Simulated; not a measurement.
# CdPt2Sr2, PBE: a self-consistent calculation at fixed positions

Program: an electronic-structure code (development build), plane waves with its own PAW datasets. The cell is a crystal's, with a point defect. It was generated, and needn't be a real material.

## Input

Lengths are in Å, energies in eV and positions fractional. Keys for the starting density, mixing and convergence are left out.

```yaml
crystal:
  lattice:
    - [-2.159042, 2.999798, 4.711349]
    - [4.446016, 0.00443, 0.06063]
    - [2.164808, 2.965733, -4.686481]
  atoms:
    - { symbol: Cd, position: [0.781553, 0.50025, 0.762804] }
    - { symbol: Pt, position: [0.237758, 0.550086, 0.241164] }
    - { symbol: Pt, position: [0.032943, 0.004126, 0.015399] }
    - { symbol: Sr, position: [0.70583, 0.179657, 0.262473] }
    - { symbol: Sr, position: [0.339732, 0.781964, 0.748205] }
kpoints:
  mp_grid: { grid: [4, 5, 4], shift: [0.5, 0.5, 0.5] }
magnetization:
  spin_polarized: false
scf:
  occupations: { method: fermi_dirac }
  lower_state_search: "off"
hamiltonian:
  pseudopotentials: { kind: paw }
  xc: pbe
basis:
  ecutwfc: 420
```

## Result

- Free energy: -40390.8449 eV per cell, -8078.1690 eV per atom (its zero depends on the PAW datasets)
- Energy extrapolated to zero smearing: -40390.7871 eV per cell
- Valence electrons: 76
- k-points at the start of the run: 40
- Spin: not polarised

Electrons near each atom are the smooth valence density's integral over a sphere (radii in Å: Cd 1.40, Pt 1.40, Sr 1.40). The spheres may overlap, only waves up to 11 Å⁻¹ are summed, and the values aren't ionic charges.

| Atom | Electrons |
|---|---|
| Cd 1 | 18.96 |
| Pt 2 | 17.11 |
| Pt 3 | 17.10 |
| Sr 4 | 8.08 |
| Sr 5 | 8.07 |

Long-wave Fourier components of the smooth valence density, as its integral over the cell times exp(-iG·r), in electrons:

| h k l | d, Å | Re | Im |
|---|---|---|---|
| 1 0 0 | 5.064 | 13.4 | -0.40 |
| 0 0 1 | 5.027 | 16.4 | 0.70 |
| 1 0 -1 | 4.728 | 33.6 | -1.92 |
| 0 1 0 | 4.064 | -11.3 | 4.34 |
| 1 -1 -1 | 3.982 | -13.2 | -4.15 |
| 0 1 1 | 3.567 | 3.87 | -5.19 |
| 1 -1 0 | 3.561 | -5.99 | -2.32 |
| 1 0 1 | 2.983 | -4.81 | -2.41 |
| 1 1 0 | 2.884 | 16.6 | -5.25 |
| 0 1 -1 | 2.867 | 13.6 | 5.28 |
| 2 -1 -1 | 2.822 | 8.46 | -8.46 |
| 1 -1 -2 | 2.812 | 21.6 | 1.57 |
| 2 0 -1 | 2.796 | 20.7 | -2.54 |
| 1 0 -2 | 2.777 | 13.9 | -3.22 |

This state isn't known to be the ground state.
